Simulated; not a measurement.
# Os4Ba2, BLYP: a self-consistent calculation at fixed positions

Program: an electronic-structure code (development build), plane waves with its own PAW datasets. The cell is a known structure type with other elements put in, at an estimated volume. It was generated, and needn't be a real material.

## Input

Lengths are in Å, energies in eV and positions fractional. Keys for the starting density, mixing and convergence are left out.

```yaml
crystal:
  lattice:
    - [0.0, 3.926291, 3.926291]
    - [3.926291, 0.0, 3.926291]
    - [3.926291, 3.926291, 0.0]
  atoms:
    - { symbol: Os, position: [0.625, 0.625, 0.625] }
    - { symbol: Os, position: [0.125, 0.625, 0.625] }
    - { symbol: Os, position: [0.625, 0.625, 0.125] }
    - { symbol: Os, position: [0.625, 0.125, 0.625] }
    - { symbol: Ba, position: [0.0, 0.0, 0.0] }
    - { symbol: Ba, position: [0.25, 0.25, 0.25] }
kpoints:
  mp_grid: { grid: [4, 4, 4], shift: [0.0, 0.0, 0.0] }
magnetization:
  spin_polarized: false
scf:
  occupations: { method: fermi_dirac }
  lower_state_search: "off"
hamiltonian:
  pseudopotentials: { kind: paw }
  xc: blyp
basis:
  ecutwfc: 420
```

## Result

- Free energy: -57570.5228 eV per cell, -9595.0871 eV per atom (its zero depends on the PAW datasets)
- Energy extrapolated to zero smearing: -57570.3196 eV per cell
- Valence electrons: 84
- k-points at the start of the run: 8
- Spin: not polarised

Electrons near each atom are the smooth valence density's integral over a sphere (radii in Å: Os 1.40, Ba 1.40). The spheres may overlap, only waves up to 11 Å⁻¹ are summed, and the values aren't ionic charges.

| Atom | Electrons |
|---|---|
| Os 1 | 14.83 |
| Os 2 | 14.83 |
| Os 3 | 14.83 |
| Os 4 | 14.83 |
| Ba 5 | 7.63 |
| Ba 6 | 7.63 |

Long-wave Fourier components of the smooth valence density, as its integral over the cell times exp(-iG·r), in electrons:

| h k l | d, Å | Re | Im |
|---|---|---|---|
| 1 1 1 | 4.534 | -11.4 | -11.4 |
| 0 0 1 | 4.534 | -11.4 | 11.4 |
| 0 1 0 | 4.534 | -11.4 | 11.4 |
| 1 0 0 | 4.534 | -11.4 | 11.4 |
| 1 1 2 | 2.776 | 5.71 | 0.00 |
| 1 2 1 | 2.776 | 5.71 | 0.00 |
| 1 -1 0 | 2.776 | 5.71 | 0.00 |
| 2 1 1 | 2.776 | 5.71 | 0.00 |
| 0 1 -1 | 2.776 | 5.71 | 0.00 |
| 1 0 -1 | 2.776 | 5.71 | 0.00 |
| 0 1 2 | 2.368 | 11.5 | 11.5 |
| 0 2 1 | 2.368 | 11.5 | 11.5 |
| 1 0 2 | 2.368 | 11.5 | 11.5 |
| 1 1 -1 | 2.368 | 11.5 | -11.5 |

This state isn't known to be the ground state.
